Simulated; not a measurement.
# K2CuSn6Ga, r2SCAN: a self-consistent calculation at fixed positions

Program: an electronic-structure code (development build), plane waves with its own PAW datasets. The cell is a crystal's, with a point defect. It was generated, and needn't be a real material.

## Input

Lengths are in Å, energies in eV and positions fractional. Keys for the starting density, mixing and convergence are left out.

```yaml
crystal:
  lattice:
    - [0.003756, 4.981946, 5.225391]
    - [4.908252, -0.028194, 5.257342]
    - [4.970558, 5.076203, -0.0905]
  atoms:
    - { symbol: K, position: [0.241379, 0.279794, 0.250062] }
    - { symbol: K, position: [0.723315, 0.760656, 0.739804] }
    - { symbol: Cu, position: [0.982188, 0.036364, 0.980782] }
    - { symbol: Sn, position: [0.707763, 0.270118, 0.248508] }
    - { symbol: Sn, position: [0.221636, 0.772833, 0.270021] }
    - { symbol: Sn, position: [0.226926, 0.757661, 0.753655] }
    - { symbol: Sn, position: [0.72601, 0.225569, 0.803767] }
    - { symbol: Sn, position: [0.209746, 0.246692, 0.768224] }
    - { symbol: Sn, position: [0.762321, 0.76453, 0.231707] }
    - { symbol: Ga, position: [0.510506, 0.494745, 0.478784] }
kpoints:
  mp_grid: { grid: [3, 3, 3], shift: [0.5, 0.0, 0.0] }
magnetization:
  spin_polarized: false
scf:
  occupations: { method: fermi_dirac, width: 0.0456 }
  lower_state_search: "off"
hamiltonian:
  pseudopotentials: { kind: paw }
  xc: r2scan
basis:
  ecutwfc: 500
```

## Result

- Free energy: -49734.3871 eV per cell, -4973.4387 eV per atom (its zero depends on the PAW datasets)
- Energy extrapolated to zero smearing: -49734.3686 eV per cell
- Valence electrons: 134
- k-points at the start of the run: 14
- Spin: not polarised

Electrons near each atom are the smooth valence density's integral over a sphere (radii in Å: K 1.40, Cu 1.40, Sn 1.40, Ga 1.40). The spheres may overlap, only waves up to 11 Å⁻¹ are summed, and the values aren't ionic charges.

| Atom | Electrons |
|---|---|
| K 1 | 7.89 |
| K 2 | 7.88 |
| Cu 3 | 19.30 |
| Sn 4 | 12.42 |
| Sn 5 | 12.24 |
| Sn 6 | 12.24 |
| Sn 7 | 12.36 |
| Sn 8 | 12.24 |
| Sn 9 | 12.22 |
| Ga 10 | 12.45 |

Long-wave Fourier components of the smooth valence density, as its integral over the cell times exp(-iG·r), in electrons:

| h k l | d, Å | Re | Im |
|---|---|---|---|
| 0 0 1 | 5.963 | 11.0 | -0.05 |
| 0 1 0 | 5.864 | 8.54 | -4.19 |
| 1 1 1 | 5.828 | 10.9 | -0.78 |
| 1 0 0 | 5.819 | 7.82 | 2.73 |
| 1 1 0 | 5.285 | 37.0 | 3.22 |
| 1 0 1 | 5.042 | 36.1 | 10.6 |
| 0 1 1 | 4.937 | 35.9 | -2.38 |
| 0 1 -1 | 3.692 | 18.7 | -13.5 |
| 1 0 -1 | 3.628 | 18.0 | 0.50 |
| 2 1 1 | 3.606 | 18.0 | 4.98 |
| 1 2 1 | 3.588 | 17.5 | -5.25 |
| 1 1 2 | 3.551 | 18.7 | 9.24 |
| 1 -1 0 | 3.505 | 18.1 | 0.96 |
| 1 1 -1 | 3.188 | 2.43 | -0.67 |

This state isn't known to be the ground state.
